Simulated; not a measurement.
# Cu6S6, a composed functional: a self-consistent calculation at fixed positions

Program: an electronic-structure code (development build), plane waves with its own PAW datasets. The cell is disordered. It was generated, and needn't be a real material.

## Input

Lengths are in Å, energies in eV and positions fractional. Keys for the starting density, mixing and convergence are left out.

```yaml
crystal:
  lattice:
    - [5.244349, 0.527705, 0.571933]
    - [-0.045339, 6.413162, 0.833725]
    - [0.06254, -0.841876, 6.399659]
  atoms:
    - { symbol: Cu, position: [0.992887, 0.985678, 0.11484] }
    - { symbol: Cu, position: [0.293114, 0.543028, 0.287825] }
    - { symbol: Cu, position: [0.377455, 0.705011, 0.899106] }
    - { symbol: Cu, position: [0.468512, 0.128046, 0.179522] }
    - { symbol: Cu, position: [0.331637, 0.901207, 0.527184] }
    - { symbol: Cu, position: [0.549857, 0.310223, 0.583217] }
    - { symbol: S, position: [0.037458, 0.237539, 0.43878] }
    - { symbol: S, position: [0.796627, 0.625723, 0.087783] }
    - { symbol: S, position: [0.057222, 0.554853, 0.663185] }
    - { symbol: S, position: [0.850921, 0.840722, 0.478716] }
    - { symbol: S, position: [0.688855, 0.994009, 0.816022] }
    - { symbol: S, position: [0.174441, 0.295532, 0.910625] }
kpoints:
  mp_grid: { grid: [4, 3, 3], shift: [0.5, 0.0, 0.0] }
magnetization:
  spin_polarized: false
scf:
  occupations: { method: fermi_dirac, width: 0.0151 }
  lower_state_search: "off"
hamiltonian:
  pseudopotentials: { kind: paw }
  xc:
    exchange: { pbe: { weight: 1.0, kappa: 1.204, mu: 0.19 } }
    correlation: lyp
basis:
  ecutwfc: 420
```

## Result

- Free energy: -45082.7538 eV per cell, -3756.8962 eV per atom (its zero depends on the PAW datasets)
- Energy extrapolated to zero smearing: -45082.7511 eV per cell
- Valence electrons: 150
- k-points at the start of the run: 18
- Spin: not polarised

Electrons near each atom are the smooth valence density's integral over a sphere (radii in Å: Cu 1.40, S 1.32). The spheres may overlap, only waves up to 11 Å⁻¹ are summed, and the values aren't ionic charges.

| Atom | Electrons |
|---|---|
| Cu 1 | 18.18 |
| Cu 2 | 18.12 |
| Cu 3 | 18.14 |
| Cu 4 | 18.14 |
| Cu 5 | 18.14 |
| Cu 6 | 18.08 |
| S 7 | 5.15 |
| S 8 | 5.02 |
| S 9 | 5.17 |
| S 10 | 5.15 |
| S 11 | 5.15 |
| S 12 | 5.15 |

Long-wave Fourier components of the smooth valence density, as the integral over the cell of the density times exp(-iG·r), in electrons:

| h k l | d, Å | Re | Im |
|---|---|---|---|
| 0 1 0 | 6.431 | 14.3 | 4.20 |
| 0 0 1 | 6.420 | -3.37 | -16.3 |
| 1 0 0 | 5.243 | -28.4 | -35.3 |
| 0 1 -1 | 4.572 | 14.7 | 18.9 |
| 0 1 1 | 4.515 | -0.58 | 2.32 |
| 1 1 0 | 4.294 | 23.7 | 17.0 |
| 1 0 1 | 4.286 | 3.25 | -4.20 |
| 1 0 -1 | 3.868 | 21.8 | 11.1 |
| 1 -1 0 | 3.867 | -9.29 | -0.83 |
| 1 1 1 | 3.703 | 19.6 | 2.68 |
| 1 1 -1 | 3.449 | -15.6 | -4.49 |
| 1 -1 1 | 3.444 | 14.7 | 6.18 |
| 0 2 0 | 3.215 | 6.73 | -4.36 |
| 0 0 2 | 3.210 | 9.28 | -20.8 |

This state isn't known to be the ground state.
